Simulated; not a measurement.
# C2H5F, r2SCAN: a self-consistent calculation at fixed positions

Program: an electronic-structure code (development build), plane waves with its own PAW datasets. The system is an isolated atom, molecule or cluster in a periodic box.

## Input

Lengths are in Å, energies in eV and positions fractional. Keys for the starting density, mixing and convergence are left out.

```yaml
crystal:
  lattice:
    - [12.83579, 0.0, 0.0]
    - [0.0, 12.019309, 0.0]
    - [0.0, 0.0, 12.531273]
  atoms:
    - { symbol: C, position: [0.449889624, 0.498666311, 0.531635651] }
    - { symbol: C, position: [0.551674313, 0.486578278, 0.486895619] }
    - { symbol: H, position: [0.438149022, 0.441363084, 0.602942239] }
    - { symbol: H, position: [0.428519016, 0.58602951, 0.562690804] }
    - { symbol: H, position: [0.387637936, 0.462073178, 0.472529077] }
    - { symbol: H, position: [0.560578348, 0.41397049, 0.45460889] }
    - { symbol: H, position: [0.612362064, 0.502206208, 0.546825106] }
    - { symbol: F, position: [0.566089915, 0.566971512, 0.397057761] }
kpoints:
  mp_grid: { grid: [1, 1, 1], shift: [0.0, 0.0, 0.0] }
magnetization:
  spin_polarized: false
scf:
  occupations: { method: fermi_dirac }
  lower_state_search: "off"
hamiltonian:
  pseudopotentials: { kind: paw }
  xc: r2scan
basis:
  ecutwfc: 500
```

## Result

- Free energy: -1392.7068 eV per cell, -174.0883 eV per atom (its zero depends on the PAW datasets)
- Energy extrapolated to zero smearing: -1392.7068 eV per cell
- Valence electrons: 20
- k-points at the start of the run: 1
- Spin: not polarised

Electrons near each atom are the smooth valence density's integral over a sphere (radii in Å: C 1.06, H 0.66, F 0.96). The spheres may overlap, only waves up to 11 Å⁻¹ are summed, and the values aren't ionic charges.

| Atom | Electrons |
|---|---|
| C 1 | 4.59 |
| C 2 | 4.82 |
| H 3 | 0.82 |
| H 4 | 0.80 |
| H 5 | 0.79 |
| H 6 | 1.07 |
| H 7 | 0.88 |
| F 8 | 6.75 |

Long-wave Fourier components of the smooth valence density, as its integral over the cell times exp(-iG·r), in electrons:

| h k l | d, Å | Re | Im |
|---|---|---|---|
| 1 0 0 | 12.836 | -17.9 | 2.44 |
| 0 0 1 | 12.531 | -17.6 | -3.07 |
| 0 1 0 | 12.019 | -18.5 | 2.04 |
| 1 0 1 | 8.967 | 17.9 | 0.86 |
| 1 0 -1 | 8.967 | 13.5 | -4.68 |
| 1 1 0 | 8.773 | 15.5 | -4.03 |
| 1 -1 0 | 8.773 | 17.5 | -0.35 |
| 0 1 1 | 8.674 | 17.9 | 1.22 |
| 0 1 -1 | 8.674 | 14.8 | -4.17 |
| 1 1 1 | 7.187 | -17.3 | 1.27 |
| 1 1 -1 | 7.187 | -10.4 | 4.83 |
| 1 -1 1 | 7.187 | -15.8 | -2.70 |
| 1 -1 -1 | 7.187 | -14.7 | 3.47 |
| 2 0 0 | 6.418 | 12.3 | -4.27 |

This state isn't known to be the ground state.
